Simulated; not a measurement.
# TlSe2Ni2, PBE: a self-consistent calculation at fixed positions

Program: an electronic-structure code (development build), plane waves with its own PAW datasets. The cell is a crystal's, with a point defect. It was generated, and needn't be a real material.

## Input

Lengths are in Å, energies in eV and positions fractional. Keys for the starting density, mixing and convergence are left out.

```yaml
crystal:
  lattice:
    - [-0.014298, 4.004872, -0.022339]
    - [3.89759, -0.014298, -0.009448]
    - [1.957942, 2.03382, -6.65406]
  atoms:
    - { symbol: Tl, position: [0.40875, 0.376268, 0.266574] }
    - { symbol: Se, position: [0.667749, 0.645646, 0.7148] }
    - { symbol: Se, position: [0.020982, 0.994444, 0.997257] }
    - { symbol: Ni, position: [0.769955, 0.227014, 0.496239], spin: 2.0 }
    - { symbol: Ni, position: [0.245291, 0.731435, 0.513598], spin: 2.0 }
kpoints:
  mp_grid: { grid: [5, 5, 3], shift: [0.5, 0.0, 0.0] }
magnetization:
  spin_polarized: true
scf:
  occupations: { method: fermi_dirac }
hamiltonian:
  pseudopotentials: { kind: paw }
  xc: pbe
basis:
  ecutwfc: 420
```

## Result

- Free energy: -34060.3960 eV per cell, -6812.0792 eV per atom (its zero depends on the PAW datasets)
- Energy extrapolated to zero smearing: -34060.3156 eV per cell
- Valence electrons: 81
- k-points at the start of the run: 38
- Spin: collinear, with every site's spin moment under 0.01 μB

Electrons near each atom are the smooth valence density's integral over a sphere (radii in Å: Tl 1.40, Se 1.40, Ni 1.38). The spheres may overlap, only waves up to 11 Å⁻¹ are summed, and the values aren't ionic charges.

| Atom | Electrons |
|---|---|
| Tl 1 | 11.40 |
| Se 2 | 14.99 |
| Se 3 | 14.67 |
| Ni 4 | 17.63 |
| Ni 5 | 17.61 |

Long-wave Fourier components of the smooth valence density, as the integral over the cell of the density times exp(-iG·r), in electrons:

| h k l | d, Å | Re | Im |
|---|---|---|---|
| 0 0 1 | 6.638 | -23.3 | 4.40 |
| 1 0 1 | 3.846 | -1.34 | -2.05 |
| 1 0 0 | 3.822 | 1.39 | 4.35 |
| 0 1 1 | 3.745 | -2.78 | -2.38 |
| 0 1 0 | 3.735 | -0.70 | 4.27 |
| 0 0 2 | 3.319 | 21.9 | -4.67 |
| 1 0 2 | 2.986 | 25.1 | -4.76 |
| 1 0 -1 | 2.953 | 21.5 | -3.62 |
| 0 1 2 | 2.932 | 29.1 | -0.32 |
| 0 1 -1 | 2.918 | 26.5 | 0.64 |
| 1 -1 0 | 2.803 | 0.90 | 0.21 |
| 1 1 1 | 2.783 | 0.21 | -6.03 |
| 1 -1 1 | 2.587 | 31.6 | -2.44 |
| 1 -1 -1 | 2.578 | 31.2 | -8.80 |

This state isn't known to be the ground state.
